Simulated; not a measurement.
# Ca3SnO, PBE: a self-consistent calculation at fixed positions

Program: an electronic-structure code (development build), plane waves with its own PAW datasets. The cell is strained, with displaced atoms. It was generated, and needn't be a real material.

## Input

Lengths are in Å, energies in eV and positions fractional. Keys for the starting density, mixing and convergence are left out.

```yaml
crystal:
  lattice:
    - [4.810437, 0.019526, -0.034249]
    - [0.019526, 4.81615, 0.023519]
    - [-0.034249, 0.023519, 4.863475]
  atoms:
    - { symbol: Ca, position: [0.995797, 0.507682, 0.495684] }
    - { symbol: Ca, position: [0.508865, 0.011109, 0.503005] }
    - { symbol: Ca, position: [0.508172, 0.497418, 0.021791] }
    - { symbol: Sn, position: [0.98986, 0.004259, 0.991174] }
    - { symbol: O, position: [0.50389, 0.493499, 0.50979] }
kpoints:
  mp_grid: { grid: [4, 4, 4], shift: [0.0, 0.5, 0.5] }
magnetization:
  spin_polarized: false
scf:
  occupations: { method: fermi_dirac }
  lower_state_search: "off"
hamiltonian:
  pseudopotentials: { kind: paw }
  xc: pbe
basis:
  ecutwfc: 420
```

## Result

- Free energy: -12047.8051 eV per cell, -2409.5610 eV per atom (its zero depends on the PAW datasets)
- Energy extrapolated to zero smearing: -12047.8032 eV per cell
- Valence electrons: 50
- k-points at the start of the run: 32
- Spin: not polarised

Electrons near each atom are the smooth valence density's integral over a sphere (radii in Å: Ca 1.40, Sn 1.40, O 0.95). The spheres may overlap, only waves up to 11 Å⁻¹ are summed, and the values aren't ionic charges.

| Atom | Electrons |
|---|---|
| Ca 1 | 8.52 |
| Ca 2 | 8.53 |
| Ca 3 | 8.52 |
| Sn 4 | 12.34 |
| O 5 | 5.65 |

Long-wave Fourier components of the smooth valence density, as its integral over the cell times exp(-iG·r), in electrons:

| h k l | d, Å | Re | Im |
|---|---|---|---|
| 0 0 1 | 4.863 | -1.89 | -0.15 |
| 0 1 0 | 4.816 | -1.82 | -0.82 |
| 1 0 0 | 4.810 | -1.80 | 1.87 |
| 1 0 -1 | 3.444 | 7.87 | -0.50 |
| 0 1 1 | 3.439 | 7.89 | 1.34 |
| 1 1 0 | 3.417 | 7.84 | 1.12 |
| 0 1 -1 | 3.405 | 7.77 | -1.33 |
| 1 0 1 | 3.396 | 7.78 | 1.03 |
| 1 -1 0 | 3.389 | 7.70 | -0.47 |
| 1 -1 -1 | 2.803 | 19.1 | 1.09 |
| 1 1 -1 | 2.800 | 19.0 | -0.76 |
| 1 1 1 | 2.792 | 18.9 | -0.74 |
| 1 -1 1 | 2.759 | 18.6 | 1.09 |
| 0 0 2 | 2.432 | 24.0 | -0.92 |

This state isn't known to be the ground state.
